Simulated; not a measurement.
# BiAgCs2Br6, PBE: a self-consistent calculation at fixed positions

Program: an electronic-structure code (development build), plane waves with its own PAW datasets. The cell is strained, with displaced atoms. It was generated, and needn't be a real material.

## Input

Lengths are in Å, energies in eV and positions fractional. Keys for the starting density, mixing and convergence are left out.

```yaml
crystal:
  lattice:
    - [0.026736, 5.481185, 5.541346]
    - [5.742057, -0.0255, 5.593581]
    - [5.675882, 5.467246, 0.040676]
  atoms:
    - { symbol: Bi, position: [0.979739, 0.984881, 0.969926] }
    - { symbol: Ag, position: [0.442439, 0.540256, 0.506333] }
    - { symbol: Cs, position: [0.256535, 0.227216, 0.268193] }
    - { symbol: Cs, position: [0.718982, 0.774228, 0.755894] }
    - { symbol: Br, position: [0.262685, 0.743959, 0.234528] }
    - { symbol: Br, position: [0.229174, 0.741509, 0.767757] }
    - { symbol: Br, position: [0.778808, 0.270892, 0.715401] }
    - { symbol: Br, position: [0.746535, 0.239216, 0.25243] }
    - { symbol: Br, position: [0.254688, 0.248646, 0.750145] }
    - { symbol: Br, position: [0.744122, 0.788686, 0.263865] }
kpoints:
  mp_grid: { grid: [3, 3, 3], shift: [0.0, 0.0, 0.5] }
magnetization:
  spin_polarized: false
scf:
  occupations: { method: fermi_dirac }
  lower_state_search: "off"
hamiltonian:
  pseudopotentials: { kind: paw }
  xc: pbe
basis:
  ecutwfc: 420
```

## Result

- Free energy: -48037.4489 eV per cell, -4803.7449 eV per atom (its zero depends on the PAW datasets)
- Energy extrapolated to zero smearing: -48037.4489 eV per cell
- Valence electrons: 94
- k-points at the start of the run: 14
- Spin: not polarised

Electrons near each atom are the smooth valence density's integral over a sphere (radii in Å: Bi 1.40, Ag 1.40, Cs 1.40, Br 1.40). The spheres may overlap, only waves up to 11 Å⁻¹ are summed, and the values aren't ionic charges.

| Atom | Electrons |
|---|---|
| Bi 1 | 12.84 |
| Ag 2 | 17.97 |
| Cs 3 | 6.68 |
| Cs 4 | 6.68 |
| Br 5 | 6.14 |
| Br 6 | 6.19 |
| Br 7 | 6.14 |
| Br 8 | 6.06 |
| Br 9 | 6.10 |
| Br 10 | 6.19 |

Long-wave Fourier components of the smooth valence density, as its integral over the cell times exp(-iG·r), in electrons:

| h k l | d, Å | Re | Im |
|---|---|---|---|
| 0 1 0 | 6.491 | -1.54 | 5.16 |
| 1 1 1 | 6.452 | -3.03 | 3.18 |
| 1 0 0 | 6.412 | -4.36 | -4.70 |
| 0 0 1 | 6.391 | -5.96 | 2.81 |
| 0 1 1 | 5.695 | 25.7 | -0.94 |
| 1 1 0 | 5.547 | 26.4 | 4.32 |
| 1 0 1 | 5.487 | 25.6 | 8.32 |
| 1 2 1 | 4.007 | 24.5 | 2.57 |
| 1 -1 0 | 3.965 | 22.1 | 11.2 |
| 1 0 -1 | 3.941 | 23.6 | 2.59 |
| 1 1 2 | 3.938 | 23.3 | 2.38 |
| 0 1 -1 | 3.905 | 24.7 | -0.07 |
| 2 1 1 | 3.897 | 22.5 | 15.6 |
| 0 2 1 | 3.437 | -4.67 | 9.98 |

This state isn't known to be the ground state.
